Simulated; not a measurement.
# Si2SrPt2, PBE: a self-consistent calculation at fixed positions

Program: an electronic-structure code (development build), plane waves with its own PAW datasets. The cell is a known structure type with other elements put in, then strained and with its atoms displaced. It was generated, and needn't be a real material.

## Input

Lengths are in Å, energies in eV and positions fractional. Keys for the starting density, mixing and convergence are left out.

```yaml
crystal:
  lattice:
    - [-0.0148, 4.423069, 0.002537]
    - [4.34752, -0.0148, -0.020032]
    - [2.18931, 2.201228, -5.127331]
  atoms:
    - { symbol: Si, position: [0.404844, 0.384039, 0.291685] }
    - { symbol: Si, position: [0.679464, 0.614987, 0.714881] }
    - { symbol: Sr, position: [0.990174, 0.998461, 0.019098] }
    - { symbol: Pt, position: [0.758478, 0.271559, 0.491734] }
    - { symbol: Pt, position: [0.22737, 0.694114, 0.512114] }
kpoints:
  mp_grid: { grid: [5, 5, 4], shift: [0.0, 0.5, 0.0] }
magnetization:
  spin_polarized: false
scf:
  occupations: { method: fermi_dirac }
  lower_state_search: "off"
hamiltonian:
  pseudopotentials: { kind: paw }
  xc: pbe
basis:
  ecutwfc: 420
```

## Result

- Free energy: -29865.0059 eV per cell, -5973.0012 eV per atom (its zero depends on the PAW datasets)
- Energy extrapolated to zero smearing: -29864.9707 eV per cell
- Valence electrons: 54
- k-points at the start of the run: 51
- Spin: not polarised

Electrons near each atom are the smooth valence density's integral over a sphere (radii in Å: Si 1.40, Sr 1.40, Pt 1.40). The spheres may overlap, only waves up to 11 Å⁻¹ are summed, and the values aren't ionic charges.

| Atom | Electrons |
|---|---|
| Si 1 | 3.92 |
| Si 2 | 3.78 |
| Sr 3 | 8.07 |
| Pt 4 | 17.26 |
| Pt 5 | 17.32 |

Long-wave Fourier components of the smooth valence density, as its integral over the cell times exp(-iG·r), in electrons:

| h k l | d, Å | Re | Im |
|---|---|---|---|
| 0 0 1 | 5.118 | -23.9 | -0.50 |
| 1 0 0 | 4.062 | 6.36 | 1.19 |
| 1 0 1 | 4.059 | 3.09 | 0.26 |
| 0 1 1 | 4.015 | 9.11 | -0.19 |
| 0 1 0 | 3.988 | -3.23 | -0.66 |
| 1 -1 0 | 3.111 | -15.2 | 0.99 |
| 1 1 1 | 3.090 | -14.3 | -3.97 |
| 1 0 -1 | 2.703 | 2.08 | 0.21 |
| 1 0 2 | 2.700 | 4.64 | -1.16 |
| 0 1 2 | 2.696 | 3.03 | -1.17 |
| 0 1 -1 | 2.672 | 10.9 | 1.23 |
| 1 -1 -1 | 2.667 | 22.5 | -0.12 |
| 1 1 2 | 2.652 | 21.8 | 2.03 |
| 1 -1 1 | 2.650 | 22.4 | -1.59 |

This state isn't known to be the ground state.
